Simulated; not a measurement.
# OsO2K2Br4, r2SCAN: a self-consistent calculation at fixed positions

Program: an electronic-structure code (development build), plane waves with its own PAW datasets. The cell is a known structure type with other elements put in, at an estimated volume. It was generated, and needn't be a real material.

## Input

Lengths are in Å, energies in eV and positions fractional. Keys for the starting density, mixing and convergence are left out.

```yaml
crystal:
  lattice:
    - [-3.62692338, 3.62692338, 4.54013967]
    - [3.62692338, -3.62692338, 4.54013967]
    - [3.62692338, 3.62692338, -4.54013967]
  atoms:
    - { symbol: Os, position: [0.0, 0.0, 0.0] }
    - { symbol: O, position: [0.212, 0.212, 0.0] }
    - { symbol: O, position: [0.788, 0.788, 0.0] }
    - { symbol: K, position: [0.75, 0.25, 0.5] }
    - { symbol: K, position: [0.25, 0.75, 0.5] }
    - { symbol: Br, position: [0.23, 0.23, 0.46] }
    - { symbol: Br, position: [0.23, 0.77, 0.0] }
    - { symbol: Br, position: [0.77, 0.77, 0.54] }
    - { symbol: Br, position: [0.77, 0.23, 0.0] }
kpoints:
  mp_grid: { grid: [3, 3, 4], shift: [0.0, 0.0, 0.5] }
magnetization:
  spin_polarized: false
scf:
  occupations: { method: fermi_dirac, width: 0.0145 }
  lower_state_search: "off"
hamiltonian:
  pseudopotentials: { kind: paw }
  xc: r2scan
basis:
  ecutwfc: 500
```

## Result

- Free energy: -26794.9856 eV per cell, -2977.2206 eV per atom (its zero depends on the PAW datasets)
- Energy extrapolated to zero smearing: -26794.9856 eV per cell
- Valence electrons: 74
- k-points at the start of the run: 12
- Spin: not polarised

Electrons near each atom are the smooth valence density's integral over a sphere (radii in Å: Os 1.40, O 0.95, K 1.40, Br 1.40). The spheres may overlap, only waves up to 11 Å⁻¹ are summed, and the values aren't ionic charges.

| Atom | Electrons |
|---|---|
| Os 1 | 15.33 |
| O 2 | 5.50 |
| O 3 | 5.50 |
| K 4 | 7.80 |
| K 5 | 7.80 |
| Br 6 | 6.27 |
| Br 7 | 6.27 |
| Br 8 | 6.27 |
| Br 9 | 6.27 |

Long-wave Fourier components of the smooth valence density, as the integral over the cell of the density times exp(-iG·r), in electrons:

| h k l | d, Å | Re | Im |
|---|---|---|---|
| 0 1 0 | 5.668 | 18.6 | 0.00 |
| 0 1 -1 | 5.668 | 18.6 | 0.00 |
| 1 0 0 | 5.668 | 18.6 | 0.00 |
| 1 0 -1 | 5.668 | 18.6 | 0.00 |
| 0 0 1 | 5.129 | 9.95 | 0.00 |
| 1 -1 0 | 5.129 | 9.95 | 0.00 |
| 1 1 -1 | 4.540 | 8.50 | 0.00 |
| 1 -1 1 | 3.627 | 17.0 | 0.00 |
| 1 -1 -1 | 3.627 | 17.0 | 0.00 |
| 0 2 -1 | 3.400 | 12.7 | 0.00 |
| 1 1 0 | 3.400 | 12.7 | 0.00 |
| 1 1 -2 | 3.400 | 12.7 | 0.00 |
| 2 0 -1 | 3.400 | 12.7 | 0.00 |
| 0 1 1 | 3.055 | 9.62 | 0.00 |

This state isn't known to be the ground state.
